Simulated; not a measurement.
# Fe2Cd2Cl2, a composed functional: a self-consistent calculation at fixed positions

Program: an electronic-structure code (development build), plane waves with its own PAW datasets. The cell is a known structure type with other elements put in, at an estimated volume. It was generated, and needn't be a real material.

## Input

Lengths are in Å, energies in eV and positions fractional. Keys for the starting density, mixing and convergence are left out.

```yaml
crystal:
  lattice:
    - [4.21674874, 0.0, 0.0]
    - [0.0, 3.71073934, 0.0]
    - [0.0, 0.0, 8.60216796]
  atoms:
    - { symbol: Fe, position: [0.0, 0.5, 0.097] }
    - { symbol: Fe, position: [0.5, 0.0, 0.903] }
    - { symbol: Cd, position: [0.0, 0.0, 0.917] }
    - { symbol: Cd, position: [0.5, 0.5, 0.083] }
    - { symbol: Cl, position: [0.0, 0.0, 0.305] }
    - { symbol: Cl, position: [0.5, 0.5, 0.695] }
kpoints:
  mp_grid: { grid: [4, 5, 2], shift: [0.0, 0.0, 0.5] }
magnetization:
  spin_polarized: false
scf:
  occupations: { method: fermi_dirac }
  lower_state_search: "off"
hamiltonian:
  pseudopotentials: { kind: paw }
  xc: { exchange: rpw86, correlation: lyp }
basis:
  ecutwfc: 420
```

## Result

- Free energy: -27793.7706 eV per cell, -4632.2951 eV per atom (its zero depends on the PAW datasets)
- Energy extrapolated to zero smearing: -27793.6329 eV per cell
- Valence electrons: 86
- k-points at the start of the run: 9
- Spin: not polarised

Electrons near each atom are the smooth valence density's integral over a sphere (radii in Å: Fe 1.40, Cd 1.40, Cl 1.28). The spheres may overlap, only waves up to 11 Å⁻¹ are summed, and the values aren't ionic charges.

| Atom | Electrons |
|---|---|
| Fe 1 | 16.44 |
| Fe 2 | 16.44 |
| Cd 3 | 19.52 |
| Cd 4 | 19.52 |
| Cl 5 | 6.11 |
| Cl 6 | 6.11 |

Long-wave Fourier components of the smooth valence density, as its integral over the cell times exp(-iG·r), in electrons:

| h k l | d, Å | Re | Im |
|---|---|---|---|
| 0 0 1 | 8.602 | 53.3 | 0.00 |
| 0 0 2 | 4.301 | 18.1 | 0.00 |
| 1 0 1 | 3.786 | 0.00 | -7.89 |
| 1 0 -1 | 3.786 | 0.00 | 7.89 |
| 0 1 1 | 3.407 | 0.00 | 20.7 |
| 0 1 -1 | 3.407 | 0.00 | -20.7 |
| 1 0 2 | 3.011 | 0.00 | 6.04 |
| 1 0 -2 | 3.011 | 0.00 | -6.04 |
| 0 0 3 | 2.867 | 0.39 | 0.00 |
| 0 1 2 | 2.810 | 0.00 | 46.9 |
| 0 1 -2 | 2.810 | 0.00 | -46.9 |
| 1 1 0 | 2.786 | 9.62 | 0.00 |
| 1 -1 0 | 2.786 | 9.62 | 0.00 |
| 1 1 1 | 2.650 | 1.85 | 0.00 |

This state isn't known to be the ground state.
